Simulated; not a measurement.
# Ti2Cl2O2, r2SCANh: a self-consistent calculation at fixed positions

Program: an electronic-structure code (development build), plane waves with its own PAW datasets. The cell is strained, with displaced atoms. It was generated, and needn't be a real material.

## Input

Lengths are in Å, energies in eV and positions fractional. Keys for the starting density, mixing and convergence are left out.

```yaml
crystal:
  lattice:
    - [3.748626, 0.009987, -0.102855]
    - [0.008906, 3.466022, 0.01667]
    - [-0.217923, 0.039604, 8.371758]
  atoms:
    - { symbol: Ti, position: [0.003913, 0.498594, 0.118968], spin: 1.0 }
    - { symbol: Ti, position: [0.490528, 0.001153, 0.877711], spin: 1.0 }
    - { symbol: Cl, position: [0.015518, 0.003792, 0.319937], spin: 0.0 }
    - { symbol: Cl, position: [0.498315, 0.503702, 0.673639], spin: 0.0 }
    - { symbol: O, position: [0.999825, 0.999829, 0.930292], spin: 0.0 }
    - { symbol: O, position: [0.502474, 0.496743, 0.062825], spin: 0.0 }
kpoints:
  mp_grid: { grid: [3, 3, 1], shift: [0, 0, 0] }
magnetization:
  spin_polarized: true
scf:
  occupations: { method: fermi_dirac, width: 0.0354 }
  lower_state_search: full
hamiltonian:
  pseudopotentials: { kind: paw }
  xc: r2scanh
basis:
  ecutwfc: 500
```

## Result

The hybrid ran on the mesh above. Its free energy and density were then corrected to a 5×5×2 mesh, by adding the change that an r2SCAN run showed between the two meshes.

- Free energy: -8322.1105 eV per cell, -1387.0184 eV per atom (its zero depends on the PAW datasets)
- Valence electrons: 50
- k-points at the start of the run: 5
- Spin: collinear
- Total spin moment of the cell: about 0.0 μB

Electrons near each atom are the smooth valence density's integral over a sphere (radii in Å: Ti 1.40, Cl 1.28, O 0.95). The spheres may overlap, only waves up to 11 Å⁻¹ are summed, and the values aren't ionic charges. The spin moments are the program's own, from other spheres that don't overlap.

| Atom | Electrons | Spin moment, μB |
|---|---|---|
| Ti 1 | 11.21 | -0.68 |
| Ti 2 | 11.22 | 0.68 |
| Cl 3 | 6.28 | -0.01 |
| Cl 4 | 6.27 | 0.01 |
| O 5 | 5.80 | -0.04 |
| O 6 | 5.80 | 0.04 |

Long-wave Fourier components of the smooth valence density, as its integral over the cell times exp(-iG·r), in electrons:

| h k l | d, Å | Re | Im |
|---|---|---|---|
| 0 0 1 | 8.362 | 20.8 | 0.29 |
| 0 0 2 | 4.181 | 2.01 | 0.07 |
| 1 0 0 | 3.745 | -0.01 | -1.08 |
| 1 0 -1 | 3.488 | 0.31 | 14.3 |
| 0 1 0 | 3.466 | 0.00 | -0.23 |
| 1 0 1 | 3.351 | 0.10 | -14.2 |
| 0 1 1 | 3.213 | -0.26 | 7.02 |
| 0 1 -1 | 3.191 | 0.17 | -7.36 |
| 1 0 -2 | 2.867 | -0.69 | 2.56 |
| 0 0 3 | 2.787 | 0.08 | 0.28 |
| 1 0 2 | 2.718 | 0.29 | -2.19 |
| 0 1 2 | 2.681 | -0.69 | 23.8 |
| 0 1 -2 | 2.656 | -0.75 | -23.7 |
| 1 1 0 | 2.551 | 0.72 | -0.56 |

This state isn't known to be the ground state. A hybrid can settle in a wrong state on a partly filled d or f shell, so these values are doubtful.
